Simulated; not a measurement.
# Br8AuHg2Rb2, a composed functional: a self-consistent calculation at fixed positions

Program: an electronic-structure code (development build), plane waves with its own PAW datasets. The cell is a known structure type with other elements put in, then strained and with its atoms displaced. It was generated, and needn't be a real material.

## Input

Lengths are in Å, energies in eV and positions fractional. Keys for the starting density, mixing and convergence are left out.

```yaml
crystal:
  lattice:
    - [5.768975, 3.504174, -0.045863]
    - [5.742856, -3.460556, -0.05689]
    - [3.405093, -0.002419, -9.374348]
  atoms:
    - { symbol: Br, position: [0.880189, 0.952458, 0.690114] }
    - { symbol: Br, position: [0.099544, 0.103833, 0.293484] }
    - { symbol: Au, position: [0.985797, 0.967139, 0.044173] }
    - { symbol: Br, position: [0.379384, 0.324305, 0.481527] }
    - { symbol: Br, position: [0.636121, 0.622512, 0.508487] }
    - { symbol: Br, position: [0.915791, 0.374394, 0.876127] }
    - { symbol: Br, position: [0.659297, 0.101679, 0.119842] }
    - { symbol: Br, position: [0.096162, 0.614015, 0.158975] }
    - { symbol: Br, position: [0.349092, 0.92566, 0.849282] }
    - { symbol: Hg, position: [0.113872, 0.137445, 0.625368] }
    - { symbol: Hg, position: [0.848793, 0.929571, 0.36185] }
    - { symbol: Rb, position: [0.387673, 0.39941, 0.815734] }
    - { symbol: Rb, position: [0.576342, 0.580686, 0.180377] }
kpoints:
  mp_grid: { grid: [3, 3, 2], shift: [0.5, 0.0, 0.0] }
magnetization:
  spin_polarized: false
scf:
  occupations: { method: fermi_dirac }
  lower_state_search: "off"
hamiltonian:
  pseudopotentials: { kind: paw }
  xc: { exchange: r2scan, correlation: pbe }
basis:
  ecutwfc: 500
```

## Result

- Free energy: -69714.4204 eV per cell, -5362.6477 eV per atom (its zero depends on the PAW datasets)
- Energy extrapolated to zero smearing: -69714.3737 eV per cell
- Valence electrons: 133
- k-points at the start of the run: 10
- Spin: not polarised

Electrons near each atom are the smooth valence density's integral over a sphere (radii in Å: Br 1.40, Au 1.40, Hg 1.40, Rb 1.40). The spheres may overlap, only waves up to 11 Å⁻¹ are summed, and the values aren't ionic charges.

| Atom | Electrons |
|---|---|
| Br 1 | 6.29 |
| Br 2 | 6.25 |
| Au 3 | 18.71 |
| Br 4 | 6.16 |
| Br 5 | 6.06 |
| Br 6 | 6.19 |
| Br 7 | 7.22 |
| Br 8 | 6.52 |
| Br 9 | 6.22 |
| Hg 10 | 18.67 |
| Hg 11 | 18.57 |
| Rb 12 | 7.49 |
| Rb 13 | 7.49 |

Long-wave Fourier components of the smooth valence density, as its integral over the cell times exp(-iG·r), in electrons:

| h k l | d, Å | Re | Im |
|---|---|---|---|
| 0 0 1 | 9.344 | -2.06 | -6.43 |
| 1 0 0 | 5.873 | 32.0 | 3.66 |
| 0 1 0 | 5.829 | 35.6 | -7.01 |
| 1 1 1 | 5.594 | 36.5 | -2.44 |
| 1 0 1 | 5.455 | 22.7 | -3.45 |
| 0 1 1 | 5.436 | 15.4 | 1.51 |
| 1 1 0 | 5.392 | 22.7 | 4.50 |
| 0 0 2 | 4.672 | 0.77 | -8.30 |
| 1 0 -1 | 4.598 | -17.8 | 3.22 |
| 0 1 -1 | 4.568 | -20.1 | 11.7 |
| 1 1 2 | 4.367 | -10.6 | -7.65 |
| 1 1 -1 | 4.092 | -7.99 | 12.4 |
| 1 0 2 | 4.045 | -5.00 | -7.20 |
| 0 1 2 | 4.043 | -1.97 | -3.83 |

This state isn't known to be the ground state.
